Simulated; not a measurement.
# YBiPt, a composed functional: a self-consistent calculation at fixed positions

Program: an electronic-structure code (development build), plane waves with its own PAW datasets. The cell is a known structure type with other elements put in, then strained and with its atoms displaced. It was generated, and needn't be a real material.

## Input

Lengths are in Å, energies in eV and positions fractional. Keys for the starting density, mixing and convergence are left out.

```yaml
crystal:
  lattice:
    - [-0.01566, 3.224871, 3.273705]
    - [3.334457, -0.01864, 3.276686]
    - [3.336879, 3.230273, -0.021062]
  atoms:
    - { symbol: "Y", position: [0.443357, 0.553309, 0.498417] }
    - { symbol: Bi, position: [0.973362, 0.99273, 0.04699] }
    - { symbol: Pt, position: [0.271965, 0.238007, 0.273766] }
kpoints:
  mp_grid: { grid: [5, 5, 5], shift: [0.0, 0.0, 0.0] }
magnetization:
  spin_polarized: false
scf:
  occupations: { method: tetrahedron }
  lower_state_search: "off"
hamiltonian:
  pseudopotentials: { kind: paw }
  xc:
    exchange: { pbe: { weight: 1.0, kappa: 0.647, mu: 0.1129 } }
    correlation: pbesol
basis:
  ecutwfc: 420
```

## Result

- Free energy: -28374.4811 eV per cell, -9458.1604 eV per atom (its zero depends on the PAW datasets)
- Valence electrons: 44
- k-points at the start of the run: 63
- Spin: not polarised

Electrons near each atom are the smooth valence density's integral over a sphere (radii in Å: Y 1.40, Bi 1.40, Pt 1.40). The spheres may overlap, only waves up to 11 Å⁻¹ are summed, and the values aren't ionic charges.

| Atom | Electrons |
|---|---|
| Y 1 | 9.09 |
| Bi 2 | 13.05 |
| Pt 3 | 17.22 |

Long-wave Fourier components of the smooth valence density, as the integral over the cell of the density times exp(-iG·r), in electrons:

| h k l | d, Å | Re | Im |
|---|---|---|---|
| 0 0 1 | 3.808 | 0.76 | -15.9 |
| 0 1 0 | 3.804 | 4.55 | -10.4 |
| 1 0 0 | 3.799 | 1.59 | -13.7 |
| 1 1 1 | 3.775 | 5.88 | 11.7 |
| 0 1 1 | 3.343 | 2.24 | -3.19 |
| 1 1 0 | 3.286 | 2.53 | 2.69 |
| 1 0 1 | 3.237 | 2.64 | 4.28 |
| 1 0 -1 | 2.350 | 16.9 | 3.93 |
| 1 2 1 | 2.337 | 17.2 | -2.41 |
| 1 -1 0 | 2.330 | 16.4 | 1.31 |
| 1 1 2 | 2.321 | 16.4 | -4.76 |
| 0 1 -1 | 2.314 | 16.5 | 2.42 |
| 2 1 1 | 2.297 | 16.3 | -0.90 |
| 1 -1 -1 | 2.011 | 2.23 | 6.26 |

This state isn't known to be the ground state.
